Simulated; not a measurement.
# LuBi2F4Br, Hartree-Fock: a self-consistent calculation at fixed positions

Program: an electronic-structure code (development build), plane waves with its own PAW datasets. The cell is a known structure type with other elements put in, at an estimated volume. It was generated, and needn't be a real material.

## Input

Lengths are in Å, energies in eV and positions fractional. Keys for the starting density, mixing and convergence are left out.

```yaml
crystal:
  lattice:
    - [3.964983, 0.0, 0.0]
    - [0.0, 3.964983, 0.0]
    - [0.0, 0.0, 9.414872]
  atoms:
    - { symbol: Lu, position: [0.0, 0.0, 0.0] }
    - { symbol: Bi, position: [0.5, 0.5, 0.7293] }
    - { symbol: Bi, position: [0.5, 0.5, 0.2707] }
    - { symbol: F, position: [0.5, 0.0, 0.854] }
    - { symbol: F, position: [0.0, 0.5, 0.854] }
    - { symbol: F, position: [0.5, 0.0, 0.146] }
    - { symbol: F, position: [0.0, 0.5, 0.146] }
    - { symbol: Br, position: [0.0, 0.0, 0.5] }
kpoints:
  mp_grid: { grid: [3, 3, 1], shift: [0, 0, 0] }
magnetization:
  spin_polarized: false
scf:
  occupations: { method: gaussian, width: 0.2255 }
hamiltonian:
  pseudopotentials: { kind: paw }
  xc: hf
basis:
  ecutwfc: 420
```

## Result

The hybrid ran on the mesh above. Its free energy and density were then corrected to a 5×5×2 mesh, by adding the change that a PBE run showed between the two meshes.

- Free energy: -45068.6172 eV per cell, -5633.5771 eV per atom (its zero depends on the PAW datasets)
- Valence electrons: 90
- k-points at the start of the run: 3
- Spin: not polarised

Electrons near each atom are the smooth valence density's integral over a sphere (radii in Å: Lu 1.40, Bi 1.40, F 0.96, Br 1.40). The spheres may overlap, only waves up to 11 Å⁻¹ are summed, and the values aren't ionic charges.

| Atom | Electrons |
|---|---|
| Lu 1 | 22.42 |
| Bi 2 | 12.59 |
| Bi 3 | 12.59 |
| F 4 | 6.89 |
| F 5 | 6.89 |
| F 6 | 6.89 |
| F 7 | 6.89 |
| Br 8 | 6.06 |

Long-wave Fourier components of the smooth valence density, as its integral over the cell times exp(-iG·r), in electrons:

| h k l | d, Å | Re | Im |
|---|---|---|---|
| 0 0 1 | 9.415 | 30.1 | 0.00 |
| 0 0 2 | 4.707 | -2.06 | 0.00 |
| 0 1 0 | 3.965 | 3.49 | 0.00 |
| 1 0 0 | 3.965 | 3.49 | 0.00 |
| 0 1 1 | 3.654 | 17.1 | 0.00 |
| 0 1 -1 | 3.654 | 17.1 | 0.00 |
| 1 0 1 | 3.654 | 17.1 | 0.00 |
| 1 0 -1 | 3.654 | 17.1 | 0.00 |
| 0 0 3 | 3.138 | -0.03 | 0.00 |
| 0 1 2 | 3.033 | 35.2 | 0.00 |
| 0 1 -2 | 3.033 | 35.2 | 0.00 |
| 1 0 2 | 3.033 | 35.2 | 0.00 |
| 1 0 -2 | 3.033 | 35.2 | 0.00 |
| 1 1 0 | 2.804 | 12.2 | 0.00 |

This state isn't known to be the ground state.
